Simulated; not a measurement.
# Li3PrAu2, PBE0: a self-consistent calculation at fixed positions

Program: an electronic-structure code (development build), plane waves with its own PAW datasets. The cell is a known structure type with other elements put in, at an estimated volume. It was generated, and needn't be a real material.

## Input

Lengths are in Å, energies in eV and positions fractional. Keys for the starting density, mixing and convergence are left out.

```yaml
crystal:
  lattice:
    - [2.144955, 3.715167, 0.0]
    - [-2.144955, 3.715167, 0.0]
    - [0.0, 0.0, 6.833964]
  atoms:
    - { symbol: Li, position: [0.3333, 0.3334, 0.644] }
    - { symbol: Li, position: [0.6667, 0.6666, 0.356] }
    - { symbol: Li, position: [0.0, 0.0, 0.5] }
    - { symbol: Pr, position: [0.0, 0.0, 0.0] }
    - { symbol: Au, position: [0.3333, 0.3334, 0.25219] }
    - { symbol: Au, position: [0.6667, 0.6666, 0.74781] }
kpoints:
  mp_grid: { grid: [3, 3, 2], shift: [0, 0, 0] }
magnetization:
  spin_polarized: false
scf:
  occupations: { method: fermi_dirac, width: 0.011 }
hamiltonian:
  pseudopotentials: { kind: paw }
  xc: pbe0
basis:
  ecutwfc: 420
```

## Result

The hybrid ran on the mesh above. Its free energy and density were then corrected to a 5×5×3 mesh, by adding the change that a PBE run showed between the two meshes.

- Free energy: -33850.5865 eV per cell, -5641.7644 eV per atom (its zero depends on the PAW datasets)
- Valence electrons: 60
- Spin: not polarised

Electrons near each atom are the smooth valence density's integral over a sphere (radii in Å: Li 1.40, Pr 1.40, Au 1.40). The spheres may overlap, only waves up to 11 Å⁻¹ are summed, and the values aren't ionic charges.

| Atom | Electrons |
|---|---|
| Li 1 | 3.03 |
| Li 2 | 3.03 |
| Li 3 | 2.71 |
| Pr 4 | 10.37 |
| Au 5 | 17.97 |
| Au 6 | 17.97 |

Long-wave Fourier components of the smooth valence density, as its integral over the cell times exp(-iG·r), in electrons:

| h k l | d, Å | Re | Im |
|---|---|---|---|
| 0 0 1 | 6.834 | 4.36 | 0.00 |
| 0 1 0 | 3.715 | -6.66 | 0.00 |
| 1 0 0 | 3.715 | -6.64 | 0.00 |
| 1 1 0 | 3.715 | -6.64 | 0.00 |
| 0 0 2 | 3.417 | -18.4 | 0.00 |
| 0 1 1 | 3.264 | -13.4 | 0.00 |
| 0 1 -1 | 3.264 | 24.7 | 0.00 |
| 1 0 1 | 3.264 | -13.4 | 0.00 |
| 1 0 -1 | 3.264 | 24.7 | 0.00 |
| 1 1 1 | 3.264 | 24.7 | 0.00 |
| 1 1 -1 | 3.264 | -13.5 | 0.00 |
| 0 1 2 | 2.515 | 13.6 | 0.00 |
| 0 1 -2 | 2.515 | 18.3 | 0.00 |
| 1 0 2 | 2.515 | 13.6 | 0.00 |

This state isn't known to be the ground state.
